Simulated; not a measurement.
# F6Ru2, r2SCAN50: a self-consistent calculation at fixed positions

Program: an electronic-structure code (development build), plane waves with its own PAW datasets. The cell is a known structure type with other elements put in, at an estimated volume. It was generated, and needn't be a real material.

## Input

Lengths are in Å, energies in eV and positions fractional. Keys for the starting density, mixing and convergence are left out.

```yaml
crystal:
  lattice:
    - [2.234215, -1.598364, -4.040803]
    - [0.0, 2.747078, -4.040803]
    - [3.108734, 1.598364, 4.040803]
  atoms:
    - { symbol: F, position: [0.917, 0.583, 0.75] }
    - { symbol: F, position: [0.25, 0.917, 0.75] }
    - { symbol: F, position: [0.583, 0.25, 0.75] }
    - { symbol: F, position: [0.083, 0.417, 0.25] }
    - { symbol: F, position: [0.75, 0.083, 0.25] }
    - { symbol: F, position: [0.417, 0.75, 0.25] }
    - { symbol: Ru, position: [0.0, 0.0, 0.0] }
    - { symbol: Ru, position: [0.5, 0.5, 0.5] }
kpoints:
  mp_grid: { grid: [3, 3, 2], shift: [0, 0, 0] }
magnetization:
  spin_polarized: false
scf:
  occupations: { method: fermi_dirac }
hamiltonian:
  pseudopotentials: { kind: paw }
  xc: r2scan50
basis:
  ecutwfc: 500
```

## Result

The hybrid ran on the mesh above. Its free energy and density were then corrected to a 5×5×4 mesh, by adding the change that an r2SCAN run showed between the two meshes.

- Free energy: -16625.9238 eV per cell, -2078.2405 eV per atom (its zero depends on the PAW datasets)
- Valence electrons: 74
- k-points at the start of the run: 8
- Spin: not polarised

Electrons near each atom are the smooth valence density's integral over a sphere (radii in Å: F 0.96, Ru 1.40). The spheres may overlap, only waves up to 11 Å⁻¹ are summed, and the values aren't ionic charges.

| Atom | Electrons |
|---|---|
| F 1 | 6.81 |
| F 2 | 6.83 |
| F 3 | 6.83 |
| F 4 | 6.81 |
| F 5 | 6.83 |
| F 6 | 6.83 |
| Ru 7 | 15.30 |
| Ru 8 | 15.30 |

Long-wave Fourier components of the smooth valence density, as its integral over the cell times exp(-iG·r), in electrons:

| h k l | d, Å | Re | Im |
|---|---|---|---|
| 0 1 0 | 4.041 | 0.05 | 0.00 |
| 1 0 0 | 4.041 | -0.05 | 0.00 |
| 1 0 -1 | 3.594 | 21.4 | 0.00 |
| 0 1 -1 | 3.594 | 21.4 | 0.00 |
| 1 1 0 | 3.594 | 21.5 | 0.00 |
| 0 1 1 | 2.652 | 16.9 | 0.00 |
| 1 1 -2 | 2.652 | 16.9 | 0.00 |
| 1 0 1 | 2.652 | 16.9 | 0.00 |
| 1 2 -1 | 2.443 | 0.87 | 0.00 |
| 1 -1 0 | 2.443 | 0.80 | 0.00 |
| 2 1 -1 | 2.443 | 0.87 | 0.00 |
| 0 0 2 | 2.269 | -13.0 | 0.00 |
| 1 -1 1 | 2.151 | 22.3 | 0.00 |
| 1 -1 -1 | 2.151 | -22.3 | 0.00 |

This state isn't known to be the ground state.
